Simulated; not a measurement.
# Ga8P7, r2SCAN: a self-consistent calculation at fixed positions

Program: an electronic-structure code (development build), plane waves with its own PAW datasets. The cell is a crystal's, with a point defect. It was generated, and needn't be a real material.

## Input

Lengths are in Å, energies in eV and positions fractional. Keys for the starting density, mixing and convergence are left out.

```yaml
crystal:
  lattice:
    - [0.0, 5.47295359, 5.47295359]
    - [5.47295359, 0.0, 5.47295359]
    - [5.47295359, 5.47295359, 0.0]
  atoms:
    - { symbol: Ga, position: [0.0, 0.0, 0.0] }
    - { symbol: Ga, position: [0.0, 0.0, 0.5] }
    - { symbol: Ga, position: [0.0, 0.5, 0.0] }
    - { symbol: Ga, position: [0.0, 0.5, 0.5], spin: 0.25 }
    - { symbol: Ga, position: [0.5, 0.0, 0.0] }
    - { symbol: Ga, position: [0.5, 0.0, 0.5], spin: 0.25 }
    - { symbol: Ga, position: [0.5, 0.5, 0.0], spin: 0.25 }
    - { symbol: Ga, position: [0.5, 0.5, 0.5], spin: 0.25 }
    - { symbol: P, position: [0.125, 0.125, 0.125] }
    - { symbol: P, position: [0.125, 0.125, 0.625] }
    - { symbol: P, position: [0.125, 0.625, 0.125] }
    - { symbol: P, position: [0.125, 0.625, 0.625] }
    - { symbol: P, position: [0.625, 0.125, 0.125] }
    - { symbol: P, position: [0.625, 0.125, 0.625] }
    - { symbol: P, position: [0.625, 0.625, 0.125] }
kpoints:
  mp_grid: { grid: [3, 3, 3], shift: [0.0, 0.0, 0.0] }
magnetization:
  spin_polarized: true
scf:
  occupations: { method: fermi_dirac, width: 0.0215 }
hamiltonian:
  pseudopotentials: { kind: paw }
  xc: r2scan
basis:
  ecutwfc: 500
```

## Result

- Free energy: -35641.1996 eV per cell, -2376.0800 eV per atom (its zero depends on the PAW datasets)
- Energy extrapolated to zero smearing: -35641.1966 eV per cell
- Valence electrons: 139
- k-points at the start of the run: 4
- Spin: collinear, with every site's spin moment under 0.01 μB

Electrons near each atom are the smooth valence density's integral over a sphere (radii in Å: Ga 1.40, P 1.39). The spheres may overlap, only waves up to 11 Å⁻¹ are summed, and the values aren't ionic charges.

| Atom | Electrons |
|---|---|
| Ga 1 | 12.30 |
| Ga 2 | 12.30 |
| Ga 3 | 12.30 |
| Ga 4 | 12.10 |
| Ga 5 | 12.30 |
| Ga 6 | 12.10 |
| Ga 7 | 12.10 |
| Ga 8 | 12.10 |
| P 9 | 4.67 |
| P 10 | 4.64 |
| P 11 | 4.64 |
| P 12 | 4.64 |
| P 13 | 4.64 |
| P 14 | 4.64 |
| P 15 | 4.64 |

Long-wave Fourier components of the smooth valence density, as its integral over the cell times exp(-iG·r), in electrons:

| h k l | d, Å | Re | Im |
|---|---|---|---|
| 0 0 1 | 6.320 | 2.79 | -2.79 |
| 0 1 0 | 6.320 | 2.79 | -2.79 |
| 1 0 0 | 6.320 | 2.79 | -2.79 |
| 1 1 1 | 6.320 | -2.79 | -2.79 |
| 0 1 1 | 5.473 | 0.00 | 3.65 |
| 1 0 1 | 5.473 | 0.00 | 3.65 |
| 1 1 0 | 5.473 | 0.00 | 3.65 |
| 0 1 -1 | 3.870 | -2.68 | 0.00 |
| 1 0 -1 | 3.870 | -2.68 | 0.00 |
| 1 1 2 | 3.870 | 2.68 | 0.00 |
| 1 2 1 | 3.870 | 2.68 | 0.00 |
| 1 -1 0 | 3.870 | -2.68 | 0.00 |
| 2 1 1 | 3.870 | 2.68 | 0.00 |
| 0 1 2 | 3.300 | -1.48 | -1.53 |

This state isn't known to be the ground state.
